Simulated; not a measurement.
# N4P2Li2, a composed functional: a self-consistent calculation at fixed positions

Program: an electronic-structure code (development build), plane waves with its own PAW datasets. The cell is strained, with displaced atoms. It was generated, and needn't be a real material. It carries a charge of +1 e.

## Input

Lengths are in Å, energies in eV and positions fractional. Keys for the starting density, mixing and convergence are left out.

```yaml
crystal:
  lattice:
    - [-0.053501, 4.517046, -0.060777]
    - [4.583392, -0.053501, 0.053633]
    - [2.223223, 2.279052, -3.441843]
  atoms:
    - { symbol: "N", position: [0.353485, 0.3258, 0.70845] }
    - { symbol: "N", position: [0.737145, 0.099557, 0.229578] }
    - { symbol: "N", position: [0.795159, 0.900107, 0.829205] }
    - { symbol: "N", position: [0.060475, 0.621142, 0.219333] }
    - { symbol: P, position: [0.014403, 0.9897, 0.008357] }
    - { symbol: P, position: [0.727389, 0.24379, 0.480254] }
    - { symbol: Li, position: [0.526402, 0.460108, 0.000606] }
    - { symbol: Li, position: [0.297266, 0.761785, 0.48294] }
kpoints:
  mp_grid: { grid: [5, 5, 5], shift: [0.0, 0.5, 0.0] }
magnetization:
  spin_polarized: false
scf:
  occupations: { method: fermi_dirac }
  lower_state_search: "off"
hamiltonian:
  pseudopotentials: { kind: paw }
  xc:
    exchange: { pbe: { weight: 1.0, kappa: 0.488, mu: 0.2221 } }
    correlation: pbe
total_charge: 1
basis:
  ecutwfc: 420
```

## Result

- Free energy: -3454.3953 eV per cell, -431.7994 eV per atom (its zero depends on the PAW datasets)
- Energy extrapolated to zero smearing: -3454.3385 eV per cell
- Valence electrons: 35
- k-points at the start of the run: 63
- Spin: not polarised

Electrons near each atom are the smooth valence density's integral over a sphere (radii in Å: N 1.02, P 1.39, Li 1.40). The spheres may overlap, only waves up to 11 Å⁻¹ are summed, and the values aren't ionic charges.

| Atom | Electrons |
|---|---|
| N 1 | 5.33 |
| N 2 | 5.60 |
| N 3 | 4.93 |
| N 4 | 5.21 |
| P 5 | 8.45 |
| P 6 | 7.05 |
| Li 7 | 3.39 |
| Li 8 | 3.52 |

Long-wave Fourier components of the smooth valence density, as the integral over the cell of the density times exp(-iG·r), in electrons:

| h k l | d, Å | Re | Im |
|---|---|---|---|
| 0 1 0 | 3.854 | 2.26 | -1.42 |
| 1 0 1 | 3.821 | 5.45 | -2.00 |
| 0 1 1 | 3.772 | 3.64 | 2.56 |
| 1 0 0 | 3.728 | 1.30 | 3.52 |
| 0 0 1 | 3.437 | 2.10 | -1.10 |
| 1 -1 0 | 3.253 | 0.60 | 2.31 |
| 1 1 1 | 3.179 | 0.22 | -1.26 |
| 1 -1 1 | 2.406 | 4.68 | 9.14 |
| 1 1 2 | 2.337 | 6.53 | -8.09 |
| 1 1 0 | 2.331 | 2.95 | 9.39 |
| 1 -1 -1 | 2.321 | 4.01 | -8.97 |
| 0 2 1 | 2.291 | -3.89 | -1.15 |
| 2 0 1 | 2.257 | -2.24 | -3.32 |
| 0 1 -1 | 2.069 | -1.30 | -0.45 |

This state isn't known to be the ground state.
